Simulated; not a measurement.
# Fe2O6La2, r2SCAN: a self-consistent calculation at fixed positions

Program: an electronic-structure code (development build), plane waves with its own PAW datasets. The cell matches entry 1542144 of the Crystallography Open Database, at 1.002 times its volume per atom.

## Input

Lengths are in Å, energies in eV and positions fractional. Keys for the starting density, mixing and convergence are left out.

```yaml
crystal:
  lattice:
    - [3.8925904, 0.0, 0.0]
    - [0.0, 3.8925904, 0.0]
    - [0.0, 0.0, 7.78518079]
  atoms:
    - { symbol: Fe, position: [0.5, 0.5, 0.25], spin: 4.0 }
    - { symbol: Fe, position: [0.5, 0.5, 0.75], spin: -4.0 }
    - { symbol: O, position: [0.5, 0.5, 0.0] }
    - { symbol: O, position: [0.5, 0.5, 0.5] }
    - { symbol: O, position: [0.0, 0.5, 0.25] }
    - { symbol: O, position: [0.0, 0.5, 0.75] }
    - { symbol: O, position: [0.5, 0.0, 0.25] }
    - { symbol: O, position: [0.5, 0.0, 0.75] }
    - { symbol: La, position: [0.0, 0.0, 0.0] }
    - { symbol: La, position: [0.0, 0.0, 0.5] }
kpoints:
  mp_grid: { grid: [5, 5, 3], shift: [0.5, 0.5, 0.0] }
magnetization:
  spin_polarized: true
scf:
  occupations: { method: fermi_dirac }
hamiltonian:
  pseudopotentials: { kind: paw }
  xc: r2scan
basis:
  ecutwfc: 500
```

## Result

- Free energy: -24923.8484 eV per cell, -2492.3848 eV per atom (its zero depends on the PAW datasets)
- Energy extrapolated to zero smearing: -24923.8277 eV per cell
- Valence electrons: 90
- k-points at the start of the run: 12
- Spin: collinear
- Total spin moment of the cell: about 0.0 μB

Electrons near each atom are the smooth valence density's integral over a sphere (radii in Å: Fe 1.40, O 0.95, La 1.40). The spheres may overlap, only waves up to 11 Å⁻¹ are summed, and the values aren't ionic charges. The spin moments are the program's own, from other spheres that don't overlap.

| Atom | Electrons | Spin moment, μB |
|---|---|---|
| Fe 1 | 16.50 | 3.65 |
| Fe 2 | 16.50 | -3.65 |
| O 3 | 5.76 | 0.00 |
| O 4 | 5.76 | 0.00 |
| O 5 | 5.76 | 0.17 |
| O 6 | 5.76 | -0.17 |
| O 7 | 5.76 | 0.17 |
| O 8 | 5.76 | -0.17 |
| La 9 | 8.06 | 0.00 |
| La 10 | 8.06 | 0.00 |

Long-wave Fourier components of the smooth valence density, as the integral over the cell of the density times exp(-iG·r), in electrons:

| h k l | d, Å | Re | Im |
|---|---|---|---|
| 0 1 0 | 3.893 | -24.2 | 0.00 |
| 1 0 0 | 3.893 | -24.2 | 0.00 |
| 0 0 2 | 3.893 | -24.2 | 0.00 |
| 1 1 0 | 2.752 | 19.6 | 0.00 |
| 1 -1 0 | 2.752 | 19.6 | 0.00 |
| 0 1 2 | 2.752 | 19.6 | 0.00 |
| 0 1 -2 | 2.752 | 19.6 | 0.00 |
| 1 0 2 | 2.752 | 19.6 | 0.00 |
| 1 0 -2 | 2.752 | 19.6 | 0.00 |
| 1 1 2 | 2.247 | 6.97 | 0.00 |
| 1 1 -2 | 2.247 | 6.97 | 0.00 |
| 1 -1 2 | 2.247 | 6.97 | 0.00 |
| 1 -1 -2 | 2.247 | 6.97 | 0.00 |
| 0 2 0 | 1.946 | 36.3 | 0.00 |

This state isn't known to be the ground state.
